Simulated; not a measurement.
# Sc2Cl6, a composed functional: a self-consistent calculation at fixed positions

Program: an electronic-structure code (development build), plane waves with its own PAW datasets. The cell is strained, with displaced atoms. It was generated, and needn't be a real material.

## Input

Lengths are in Å, energies in eV and positions fractional. Keys for the starting density, mixing and convergence are left out.

```yaml
crystal:
  lattice:
    - [6.542954, -0.057294, -0.026057]
    - [-3.321095, 5.483405, 0.005498]
    - [0.00885, -3.644588, 5.984156]
  atoms:
    - { symbol: Sc, position: [0.331172, 0.652007, 0.996002] }
    - { symbol: Sc, position: [0.664578, 0.321436, 0.9944] }
    - { symbol: Cl, position: [0.728196, 0.155802, 0.239422] }
    - { symbol: Cl, position: [0.09236, 0.813917, 0.240363] }
    - { symbol: Cl, position: [0.422177, 0.497626, 0.2392] }
    - { symbol: Cl, position: [0.264333, 0.841553, 0.767624] }
    - { symbol: Cl, position: [0.925846, 0.174279, 0.766043] }
    - { symbol: Cl, position: [0.571647, 0.496815, 0.753815] }
kpoints:
  mp_grid: { grid: [2, 2, 2], shift: [0, 0, 0] }
magnetization:
  spin_polarized: false
scf:
  occupations: { method: fermi_dirac, width: 0.1002 }
hamiltonian:
  pseudopotentials: { kind: paw }
  xc: { preset: r2scan0, exx: 0.279 }
basis:
  ecutwfc: 500
```

## Result

The hybrid ran on the mesh above. Its free energy and density were then corrected to a 4×4×3 mesh, by adding the change that an r2SCAN run showed between the two meshes.

- Free energy: -10799.3154 eV per cell, -1349.9144 eV per atom (its zero depends on the PAW datasets)
- Valence electrons: 64
- k-points at the start of the run: 8
- Spin: not polarised

Electrons near each atom are the smooth valence density's integral over a sphere (radii in Å: Sc 1.40, Cl 1.28). The spheres may overlap, only waves up to 11 Å⁻¹ are summed, and the values aren't ionic charges.

| Atom | Electrons |
|---|---|
| Sc 1 | 9.36 |
| Sc 2 | 9.28 |
| Cl 3 | 6.26 |
| Cl 4 | 6.25 |
| Cl 5 | 6.24 |
| Cl 6 | 6.27 |
| Cl 7 | 6.26 |
| Cl 8 | 6.24 |

Long-wave Fourier components of the smooth valence density, as the integral over the cell of the density times exp(-iG·r), in electrons:

| h k l | d, Å | Re | Im |
|---|---|---|---|
| 0 0 1 | 5.979 | 20.5 | 0.47 |
| 1 -1 0 | 5.402 | -9.39 | 0.57 |
| 1 0 0 | 5.304 | -10.1 | -0.94 |
| 0 1 -1 | 5.222 | -9.07 | -0.70 |
| 1 -1 1 | 4.772 | -9.31 | 1.68 |
| 1 0 -1 | 4.747 | -8.26 | -0.59 |
| 0 1 0 | 4.654 | -8.40 | -0.64 |
| 1 -1 -1 | 3.523 | -6.45 | -0.03 |
| 1 0 1 | 3.478 | -6.35 | -0.23 |
| 0 1 -2 | 3.469 | -6.66 | -0.91 |
| 2 -1 0 | 3.271 | 1.27 | -0.25 |
| 1 -2 1 | 3.203 | 1.42 | -1.12 |
| 1 1 -1 | 3.154 | 1.54 | 0.60 |
| 1 0 -2 | 3.027 | -5.37 | 0.18 |

This state isn't known to be the ground state.
